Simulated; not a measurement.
# I2Br6Cd2, r2SCAN: a self-consistent calculation at fixed positions

Program: an electronic-structure code (development build), plane waves with its own PAW datasets. The cell is a known structure type with other elements put in, at an estimated volume. It was generated, and needn't be a real material.

## Input

Lengths are in Å, energies in eV and positions fractional. Keys for the starting density, mixing and convergence are left out.

```yaml
crystal:
  lattice:
    - [7.888515, 0.0, 0.0]
    - [-3.944257, 6.831659, 0.0]
    - [0.0, 0.0, 6.749542]
  atoms:
    - { symbol: I, position: [0.6667, 0.3333, 0.25] }
    - { symbol: I, position: [0.3334, 0.6667, 0.75] }
    - { symbol: Br, position: [0.1667, 0.8333, 0.25] }
    - { symbol: Br, position: [0.3334, 0.1667, 0.75] }
    - { symbol: Br, position: [0.1667, 0.3334, 0.25] }
    - { symbol: Br, position: [0.8333, 0.1667, 0.75] }
    - { symbol: Br, position: [0.6666, 0.8333, 0.25] }
    - { symbol: Br, position: [0.8333, 0.6666, 0.75] }
    - { symbol: Cd, position: [0.0, 0.0, 0.0] }
    - { symbol: Cd, position: [0.0, 0.0, 0.5] }
kpoints:
  mp_grid: { grid: [3, 3, 3], shift: [0.0, 0.0, 0.5] }
magnetization:
  spin_polarized: false
scf:
  occupations: { method: fermi_dirac, width: 0.0267 }
  lower_state_search: "off"
hamiltonian:
  pseudopotentials: { kind: paw }
  xc: r2scan
basis:
  ecutwfc: 500
```

## Result

- Free energy: -48352.2360 eV per cell, -4835.2236 eV per atom (its zero depends on the PAW datasets)
- Energy extrapolated to zero smearing: -48352.2191 eV per cell
- Valence electrons: 116
- k-points at the start of the run: 8
- Spin: not polarised

Electrons near each atom are the smooth valence density's integral over a sphere (radii in Å: I 1.40, Br 1.40, Cd 1.40). The spheres may overlap, only waves up to 11 Å⁻¹ are summed, and the values aren't ionic charges.

| Atom | Electrons |
|---|---|
| I 1 | 14.80 |
| I 2 | 14.80 |
| Br 3 | 5.97 |
| Br 4 | 5.97 |
| Br 5 | 5.97 |
| Br 6 | 5.97 |
| Br 7 | 5.97 |
| Br 8 | 5.97 |
| Cd 9 | 18.51 |
| Cd 10 | 18.51 |

Long-wave Fourier components of the smooth valence density, as its integral over the cell times exp(-iG·r), in electrons:

| h k l | d, Å | Re | Im |
|---|---|---|---|
| 0 1 0 | 6.832 | 27.1 | 0.00 |
| 1 0 0 | 6.832 | 27.1 | 0.00 |
| 1 -1 0 | 6.832 | 27.1 | 0.00 |
| 0 1 1 | 4.801 | -14.7 | 0.00 |
| 0 1 -1 | 4.801 | 14.7 | 0.00 |
| 1 0 1 | 4.801 | 14.7 | -0.01 |
| 1 0 -1 | 4.801 | -14.7 | 0.01 |
| 1 -1 1 | 4.801 | -14.7 | 0.01 |
| 1 -1 -1 | 4.801 | 14.7 | -0.01 |
| 1 1 0 | 3.944 | 47.0 | -0.01 |
| 1 -2 0 | 3.944 | 47.0 | -0.01 |
| 2 -1 0 | 3.944 | 47.0 | -0.02 |
| 0 2 0 | 3.416 | 7.34 | 0.00 |
| 2 0 0 | 3.416 | 7.35 | 0.01 |

This state isn't known to be the ground state.
